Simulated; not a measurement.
# TeU, a composed functional: a self-consistent calculation at fixed positions

Program: an electronic-structure code (development build), plane waves with its own PAW datasets. The cell is a known structure type with other elements put in, at an estimated volume. It was generated, and needn't be a real material.

## Input

Lengths are in Å, energies in eV and positions fractional. Keys for the starting density, mixing and convergence are left out.

```yaml
crystal:
  lattice:
    - [0.0, 3.10535913, 3.10535913]
    - [3.10535913, 0.0, 3.10535913]
    - [3.10535913, 3.10535913, 0.0]
  atoms:
    - { symbol: Te, position: [0.5, 0.5, 0.5], spin: 0.0 }
    - { symbol: U, position: [0.0, 0.0, 0.0], spin: 2.0 }
kpoints:
  mp_grid: { grid: [5, 5, 5], shift: [0, 0, 0] }
magnetization:
  spin_polarized: true
scf:
  occupations: { method: gaussian, width: 0.0387 }
hamiltonian:
  pseudopotentials: { kind: paw }
  xc:
    exchange: pbe
    correlation: pbe
    exx: [{ coeff: 0.293, omega: 1.08 }, { coeff: 0.056 }]
basis:
  ecutwfc: 420
```

## Result

- Free energy: -21075.0951 eV per cell, -10537.5476 eV per atom (its zero depends on the PAW datasets)
- Energy extrapolated to zero smearing: -21075.0951 eV per cell
- Valence electrons: 30
- k-points at the start of the run: 10
- Spin: collinear
- Total spin moment of the cell: about 3.2 μB

Electrons near each atom are the smooth valence density's integral over a sphere (radii in Å: Te 1.40, U 1.40). The spheres may overlap, only waves up to 11 Å⁻¹ are summed, and the values aren't ionic charges. The spin moments are the program's own, from other spheres that don't overlap.

| Atom | Electrons | Spin moment, μB |
|---|---|---|
| Te 1 | 14.34 | -0.02 |
| U 2 | 10.94 | 2.77 |

Long-wave Fourier components of the smooth valence density, as the integral over the cell of the density times exp(-iG·r), in electrons:

| h k l | d, Å | Re | Im |
|---|---|---|---|
| 0 0 1 | 3.586 | -3.71 | 0.00 |
| 0 1 0 | 3.586 | -3.71 | 0.00 |
| 1 0 0 | 3.586 | -3.71 | 0.00 |
| 1 1 1 | 3.586 | -3.71 | 0.00 |
| 0 1 1 | 3.105 | 15.5 | 0.00 |
| 1 0 1 | 3.105 | 15.5 | 0.00 |
| 1 1 0 | 3.105 | 15.5 | 0.00 |
| 0 1 -1 | 2.196 | 9.64 | 0.00 |
| 1 0 -1 | 2.196 | 9.64 | 0.00 |
| 1 1 2 | 2.196 | 9.64 | 0.00 |
| 1 2 1 | 2.196 | 9.64 | 0.00 |
| 1 -1 0 | 2.196 | 9.64 | 0.00 |
| 2 1 1 | 2.196 | 9.64 | 0.00 |
| 0 1 2 | 1.873 | -3.69 | 0.00 |

This state isn't known to be the ground state. An open f shell has many self-consistent states, and a run often ends in a higher one.
